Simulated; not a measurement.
# Au8Sn2Mg2, a composed functional: a self-consistent calculation at fixed positions

Program: an electronic-structure code (development build), plane waves with its own PAW datasets. The cell is a slab in vacuum. It was generated, and needn't be a real material.

## Input

Lengths are in Å, energies in eV and positions fractional. Keys for the starting density, mixing and convergence are left out.

```yaml
crystal:
  lattice:
    - [5.330984, 0.0, 0.0]
    - [2.680235, -4.566832, 0.0]
    - [0.0, 0.0, 24.14191644]
  atoms:
    - { symbol: Au, position: [0.890017, 0.880456, 0.48966578] }
    - { symbol: Au, position: [0.221663, 0.222999, 0.64791528] }
    - { symbol: Au, position: [0.643295, 0.776551, 0.39909201] }
    - { symbol: Au, position: [0.972896, 0.105664, 0.54994533] }
    - { symbol: Au, position: [0.393752, 0.854198, 0.4824126] }
    - { symbol: Au, position: [0.651091, 0.263367, 0.64669188] }
    - { symbol: Au, position: [0.88587, 0.384374, 0.47346197] }
    - { symbol: Au, position: [0.291586, 0.688707, 0.64640286] }
    - { symbol: Sn, position: [0.013937, 0.097085, 0.35208473] }
    - { symbol: Sn, position: [0.422553, 0.307204, 0.54927935] }
    - { symbol: Mg, position: [0.465749, 0.339794, 0.39915088] }
    - { symbol: Mg, position: [0.744086, 0.765013, 0.58128021] }
kpoints:
  mp_grid: { grid: [4, 4, 1], shift: [0.0, 0.0, 0.0] }
magnetization:
  spin_polarized: false
scf:
  occupations: { method: fermi_dirac }
  lower_state_search: "off"
hamiltonian:
  pseudopotentials: { kind: paw }
  xc:
    exchange: { pbe: { weight: 1.0, kappa: 0.513, mu: 0.1487 } }
    correlation: lda
efield:
  axis: 3
  dipole_correction: true
  amplitude: 0.023
basis:
  ecutwfc: 420
```

## Result

- Free energy: -120821.1448 eV per cell, -10068.4287 eV per atom (its zero depends on the PAW datasets)
- Energy extrapolated to zero smearing: -120821.0737 eV per cell
- Valence electrons: 200
- k-points at the start of the run: 10
- Spin: not polarised

Electrons near each atom are the smooth valence density's integral over a sphere (radii in Å: Au 1.40, Sn 1.40, Mg 1.40). The spheres may overlap, only waves up to 11 Å⁻¹ are summed, and the values aren't ionic charges.

| Atom | Electrons |
|---|---|
| Au 1 | 18.87 |
| Au 2 | 18.08 |
| Au 3 | 18.16 |
| Au 4 | 19.12 |
| Au 5 | 18.40 |
| Au 6 | 18.66 |
| Au 7 | 18.46 |
| Au 8 | 18.50 |
| Sn 9 | 12.10 |
| Sn 10 | 12.53 |
| Mg 11 | 8.88 |
| Mg 12 | 9.12 |

Long-wave Fourier components of the smooth valence density, as its integral over the cell times exp(-iG·r), in electrons:

| h k l | d, Å | Re | Im |
|---|---|---|---|
| 0 0 1 | 24.142 | -161 | 25.4 |
| 0 0 2 | 12.071 | 73.8 | -27.8 |
| 0 0 3 | 8.047 | 2.23 | 5.34 |
| 0 0 4 | 6.035 | -24.2 | 21.1 |
| 0 0 5 | 4.828 | -2.68 | -28.2 |
| 1 1 0 | 4.611 | 15.6 | -13.4 |
| 1 0 0 | 4.598 | -0.51 | 8.13 |
| 0 1 0 | 4.567 | 20.6 | -12.9 |
| 1 1 1 | 4.529 | -22.6 | 22.8 |
| 1 1 -1 | 4.529 | 3.91 | 1.80 |
| 1 0 1 | 4.516 | 14.9 | -18.2 |
| 1 0 -1 | 4.516 | -19.3 | -6.46 |
| 0 1 1 | 4.487 | -3.66 | -0.74 |
| 0 1 -1 | 4.487 | -33.5 | 11.9 |

This state isn't known to be the ground state.
